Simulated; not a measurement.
# N8Zn4Ge4, r2SCAN: a self-consistent calculation at fixed positions

Program: an electronic-structure code (development build), plane waves with its own PAW datasets. The cell is a slab in vacuum. It was generated, and needn't be a real material.

## Input

Lengths are in Å, energies in eV and positions fractional. Keys for the starting density, mixing and convergence are left out.

```yaml
crystal:
  lattice:
    - [5.291459, 0.0, 0.0]
    - [0.100762, 6.520538, 0.0]
    - [0.0, 0.0, 20.74857534]
  atoms:
    - { symbol: "N", position: [0.05717, 0.090654, 0.40966668] }
    - { symbol: "N", position: [0.956493, 0.870961, 0.54610669] }
    - { symbol: "N", position: [0.460852, 0.598024, 0.54170749] }
    - { symbol: "N", position: [0.636607, 0.375214, 0.42311372] }
    - { symbol: Zn, position: [0.11307, 0.577549, 0.59033332] }
    - { symbol: Zn, position: [0.928832, 0.34879, 0.47204736] }
    - { symbol: Zn, position: [0.373021, 0.106821, 0.45839645] }
    - { symbol: Zn, position: [0.61788, 0.860923, 0.58338112] }
    - { symbol: Ge, position: [0.101782, 0.082524, 0.57528084] }
    - { symbol: Ge, position: [0.926307, 0.879741, 0.44771902] }
    - { symbol: Ge, position: [0.396716, 0.619933, 0.44966647] }
    - { symbol: Ge, position: [0.576, 0.307786, 0.57290219] }
    - { symbol: "N", position: [0.092313, 0.639889, 0.43852364] }
    - { symbol: "N", position: [0.948953, 0.33724, 0.5538663] }
    - { symbol: "N", position: [0.400103, 0.10645, 0.55481923] }
    - { symbol: "N", position: [0.606115, 0.803089, 0.4412899] }
kpoints:
  mp_grid: { grid: [4, 3, 1], shift: [0.0, 0.5, 0.0] }
magnetization:
  spin_polarized: false
scf:
  occupations: { method: fermi_dirac, width: 0.012 }
  lower_state_search: "off"
hamiltonian:
  pseudopotentials: { kind: paw }
  xc: r2scan
efield:
  axis: 3
  dipole_correction: true
  amplitude: 0.065
basis:
  ecutwfc: 500
```

## Result

- Free energy: -33579.7934 eV per cell, -2098.7371 eV per atom (its zero depends on the PAW datasets)
- Energy extrapolated to zero smearing: -33579.7914 eV per cell
- Valence electrons: 144
- k-points at the start of the run: 7
- Spin: not polarised

Electrons near each atom are the smooth valence density's integral over a sphere (radii in Å: N 1.02, Zn 1.40, Ge 1.40). The spheres may overlap, only waves up to 11 Å⁻¹ are summed, and the values aren't ionic charges.

| Atom | Electrons |
|---|---|
| N 1 | 4.85 |
| N 2 | 5.08 |
| N 3 | 4.80 |
| N 4 | 4.61 |
| Zn 5 | 11.33 |
| Zn 6 | 12.39 |
| Zn 7 | 11.53 |
| Zn 8 | 11.49 |
| Ge 9 | 14.71 |
| Ge 10 | 14.49 |
| Ge 11 | 14.84 |
| Ge 12 | 13.75 |
| N 13 | 5.23 |
| N 14 | 5.13 |
| N 15 | 5.46 |
| N 16 | 5.18 |

Long-wave Fourier components of the smooth valence density, as its integral over the cell times exp(-iG·r), in electrons:

| h k l | d, Å | Re | Im |
|---|---|---|---|
| 0 0 1 | 20.749 | -131 | 8.03 |
| 0 0 2 | 10.374 | 96.5 | -12.0 |
| 0 0 3 | 6.916 | -49.8 | 9.79 |
| 0 1 0 | 6.521 | 5.71 | -1.62 |
| 0 1 1 | 6.221 | -1.13 | 2.13 |
| 0 1 -1 | 6.221 | -9.03 | 1.25 |
| 0 1 2 | 5.521 | -4.44 | -3.07 |
| 0 1 -2 | 5.521 | 11.1 | -0.73 |
| 1 0 0 | 5.291 | 4.59 | -5.16 |
| 0 0 4 | 5.187 | 2.82 | -1.52 |
| 1 0 1 | 5.127 | -3.51 | 3.64 |
| 1 0 -1 | 5.127 | -4.43 | 5.62 |
| 0 1 3 | 4.744 | 10.3 | 4.46 |
| 0 1 -3 | 4.744 | -11.8 | 0.06 |

This state isn't known to be the ground state.
